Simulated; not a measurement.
# In2Mg2I2Se4, a composed functional: a self-consistent calculation at fixed positions

Program: an electronic-structure code (development build), plane waves with its own PAW datasets. The cell is a known structure type with other elements put in, at an estimated volume. It was generated, and needn't be a real material.

## Input

Lengths are in Å, energies in eV and positions fractional. Keys for the starting density, mixing and convergence are left out.

```yaml
crystal:
  lattice:
    - [0.0, 4.036577, 0.0]
    - [6.576289, -2.018288, 0.0]
    - [0.150746, 0.0, -9.813928]
  atoms:
    - { symbol: In, position: [0.28679, 0.57358, 0.31286] }
    - { symbol: In, position: [0.71321, 0.42642, 0.68714] }
    - { symbol: Mg, position: [0.0, 0.0, 0.5] }
    - { symbol: Mg, position: [0.0, 0.0, 0.0] }
    - { symbol: I, position: [0.36088, 0.72176, 0.9234] }
    - { symbol: I, position: [0.63912, 0.27824, 0.0766] }
    - { symbol: Se, position: [0.92128, 0.84256, 0.25835] }
    - { symbol: Se, position: [0.07872, 0.15744, 0.74165] }
    - { symbol: Se, position: [0.35803, 0.71606, 0.55798] }
    - { symbol: Se, position: [0.64197, 0.28394, 0.44202] }
kpoints:
  mp_grid: { grid: [5, 3, 2], shift: [0.5, 0.0, 0.0] }
magnetization:
  spin_polarized: false
scf:
  occupations: { method: methfessel_paxton, width: 0.0205 }
  lower_state_search: "off"
hamiltonian:
  pseudopotentials: { kind: paw }
  xc:
    exchange: { pbe: { weight: 1.0, kappa: 0.646, mu: 0.2404 } }
    correlation: pbesol
basis:
  ecutwfc: 420
```

## Result

- Free energy: -52105.2796 eV per cell, -5210.5280 eV per atom (its zero depends on the PAW datasets)
- Energy extrapolated to zero smearing: -52105.2795 eV per cell
- Valence electrons: 144
- k-points at the start of the run: 16
- Spin: not polarised

Electrons near each atom are the smooth valence density's integral over a sphere (radii in Å: In 1.40, Mg 1.40, I 1.40, Se 1.40). The spheres may overlap, only waves up to 11 Å⁻¹ are summed, and the values aren't ionic charges.

| Atom | Electrons |
|---|---|
| In 1 | 11.33 |
| In 2 | 11.33 |
| Mg 3 | 8.93 |
| Mg 4 | 8.94 |
| I 5 | 15.15 |
| I 6 | 15.15 |
| Se 7 | 15.03 |
| Se 8 | 15.03 |
| Se 9 | 15.04 |
| Se 10 | 15.04 |

Long-wave Fourier components of the smooth valence density, as its integral over the cell times exp(-iG·r), in electrons:

| h k l | d, Å | Re | Im |
|---|---|---|---|
| 0 0 1 | 9.814 | -11.2 | 0.00 |
| 0 1 0 | 6.575 | 2.43 | 0.00 |
| 0 1 1 | 5.502 | 17.1 | 0.00 |
| 0 1 -1 | 5.424 | -1.81 | 0.00 |
| 0 0 2 | 4.907 | 11.5 | 0.00 |
| 0 1 2 | 3.962 | -4.72 | 0.00 |
| 0 1 -2 | 3.904 | 18.1 | 0.00 |
| 1 0 0 | 3.859 | 2.05 | 0.00 |
| 1 -1 0 | 3.859 | 2.05 | 0.00 |
| 1 0 1 | 3.597 | 12.4 | 0.00 |
| 1 -1 -1 | 3.597 | 12.4 | 0.00 |
| 1 0 -1 | 3.586 | -9.74 | 0.00 |
| 1 -1 1 | 3.586 | -9.74 | 0.00 |
| 0 2 0 | 3.288 | -26.4 | 0.00 |

This state isn't known to be the ground state.
